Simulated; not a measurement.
# Rh4Re2, PBE with spin-orbit coupling: a self-consistent calculation at fixed positions

Program: an electronic-structure code (development build), plane waves with its own PAW datasets. The cell is a known structure type with other elements put in, at an estimated volume. It was generated, and needn't be a real material.

## Input

Lengths are in Å, energies in eV and positions fractional. Keys for the starting density, mixing and convergence are left out.

```yaml
crystal:
  lattice:
    - [0.0, 3.41524262, 3.41524262]
    - [3.41524262, 0.0, 3.41524262]
    - [3.41524262, 3.41524262, 0.0]
  atoms:
    - { symbol: Rh, position: [0.625, 0.625, 0.625], spin: 1, spin_axis: [0.70711, 0.70711, 0.0] }
    - { symbol: Rh, position: [0.125, 0.625, 0.625], spin: 1, spin_axis: [0.70711, 0.70711, 0.0] }
    - { symbol: Rh, position: [0.625, 0.625, 0.125], spin: 1, spin_axis: [0.70711, 0.70711, 0.0] }
    - { symbol: Rh, position: [0.625, 0.125, 0.625], spin: 1, spin_axis: [0.70711, 0.70711, 0.0] }
    - { symbol: Re, position: [0.0, 0.0, 0.0], spin: 2, spin_axis: [0.70711, 0.70711, 0.0] }
    - { symbol: Re, position: [0.25, 0.25, 0.25], spin: 2, spin_axis: [0.70711, 0.70711, 0.0] }
kpoints:
  mp_grid: { grid: [5, 5, 5], shift: [0.0, 0.0, 0.0] }
magnetization:
  noncollinear: true
  spin_orbit: true
scf:
  occupations: { method: fermi_dirac, width: 0.1465 }
hamiltonian:
  pseudopotentials: { kind: paw_fr }
  xc: pbe
basis:
  ecutwfc: 420
```

## Result

- Free energy: -47405.4625 eV per cell, -7900.9104 eV per atom (its zero depends on the PAW datasets)
- Energy extrapolated to zero smearing: -47405.2516 eV per cell
- Valence electrons: 98
- k-points at the start of the run: 27
- Spin: spinor wavefunctions, with every site's spin moment under 0.01 μB

Electrons near each atom are the smooth valence density's integral over a sphere (radii in Å: Rh 1.40, Re 1.40). The spheres may overlap, only waves up to 11 Å⁻¹ are summed, and the values aren't ionic charges.

| Atom | Electrons |
|---|---|
| Rh 1 | 17.11 |
| Rh 2 | 17.11 |
| Rh 3 | 17.11 |
| Rh 4 | 17.11 |
| Re 5 | 13.55 |
| Re 6 | 13.55 |

Long-wave Fourier components of the smooth valence density, as its integral over the cell times exp(-iG·r), in electrons:

| h k l | d, Å | Re | Im |
|---|---|---|---|
| 0 0 1 | 3.944 | -7.76 | 7.76 |
| 0 1 0 | 3.944 | -7.76 | 7.76 |
| 1 0 0 | 3.944 | -7.76 | 7.76 |
| 1 1 1 | 3.944 | -7.76 | -7.76 |
| 0 1 -1 | 2.415 | 12.3 | 0.00 |
| 1 0 -1 | 2.415 | 12.3 | 0.00 |
| 1 1 2 | 2.415 | 12.3 | 0.00 |
| 1 2 1 | 2.415 | 12.3 | 0.00 |
| 1 -1 0 | 2.415 | 12.3 | 0.00 |
| 2 1 1 | 2.415 | 12.3 | 0.00 |
| 0 1 2 | 2.059 | 14.6 | 14.6 |
| 0 2 1 | 2.059 | 14.6 | 14.6 |
| 1 0 2 | 2.059 | 14.6 | 14.6 |
| 1 1 -1 | 2.059 | 14.6 | -14.6 |

This state isn't known to be the ground state.
